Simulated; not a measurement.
# Sr2TeC2, r2SCAN: a self-consistent calculation at fixed positions

Program: an electronic-structure code (development build), plane waves with its own PAW datasets. The cell is a known structure type with other elements put in, at an estimated volume. It was generated, and needn't be a real material.

## Input

Lengths are in Å, energies in eV and positions fractional. Keys for the starting density, mixing and convergence are left out.

```yaml
crystal:
  lattice:
    - [3.704844, 6.416977, 0.0]
    - [-3.704844, 6.416977, 0.0]
    - [0.0, 0.0, 5.292517]
  atoms:
    - { symbol: Sr, position: [0.33333, 0.33334, 0.282] }
    - { symbol: Sr, position: [0.66667, 0.66666, 0.718] }
    - { symbol: Te, position: [0.0, 0.0, 0.0] }
    - { symbol: C, position: [0.0, 0.0, 0.384] }
    - { symbol: C, position: [0.0, 0.0, 0.616] }
kpoints:
  mp_grid: { grid: [3, 3, 4], shift: [0.0, 0.0, 0.5] }
magnetization:
  spin_polarized: false
scf:
  occupations: { method: fermi_dirac }
  lower_state_search: "off"
hamiltonian:
  pseudopotentials: { kind: paw }
  xc: r2scan
basis:
  ecutwfc: 500
```

## Result

- Free energy: -14602.5128 eV per cell, -2920.5026 eV per atom (its zero depends on the PAW datasets)
- Energy extrapolated to zero smearing: -14602.4302 eV per cell
- Valence electrons: 44
- k-points at the start of the run: 8
- Spin: not polarised

Electrons near each atom are the smooth valence density's integral over a sphere (radii in Å: Sr 1.40, Te 1.40, C 1.06). The spheres may overlap, only waves up to 11 Å⁻¹ are summed, and the values aren't ionic charges.

| Atom | Electrons |
|---|---|
| Sr 1 | 7.84 |
| Sr 2 | 7.84 |
| Te 3 | 14.35 |
| C 4 | 4.37 |
| C 5 | 4.37 |

Long-wave Fourier components of the smooth valence density, as its integral over the cell times exp(-iG·r), in electrons:

| h k l | d, Å | Re | Im |
|---|---|---|---|
| 1 1 0 | 6.417 | 13.5 | 0.00 |
| 0 1 0 | 6.417 | 13.5 | 0.00 |
| 1 0 0 | 6.417 | 13.5 | 0.00 |
| 0 0 1 | 5.293 | 5.37 | 0.00 |
| 0 1 1 | 4.083 | -1.73 | 0.00 |
| 0 1 -1 | 4.083 | 18.5 | 0.00 |
| 1 0 1 | 4.083 | -1.73 | 0.00 |
| 1 0 -1 | 4.083 | 18.5 | 0.00 |
| 1 1 1 | 4.083 | 18.5 | 0.00 |
| 1 1 -1 | 4.083 | -1.73 | 0.00 |
| 1 2 0 | 3.705 | 27.8 | 0.00 |
| 1 -1 0 | 3.705 | 27.8 | 0.00 |
| 2 1 0 | 3.705 | 27.8 | 0.00 |
| 2 2 0 | 3.208 | 9.75 | 0.00 |

This state isn't known to be the ground state.
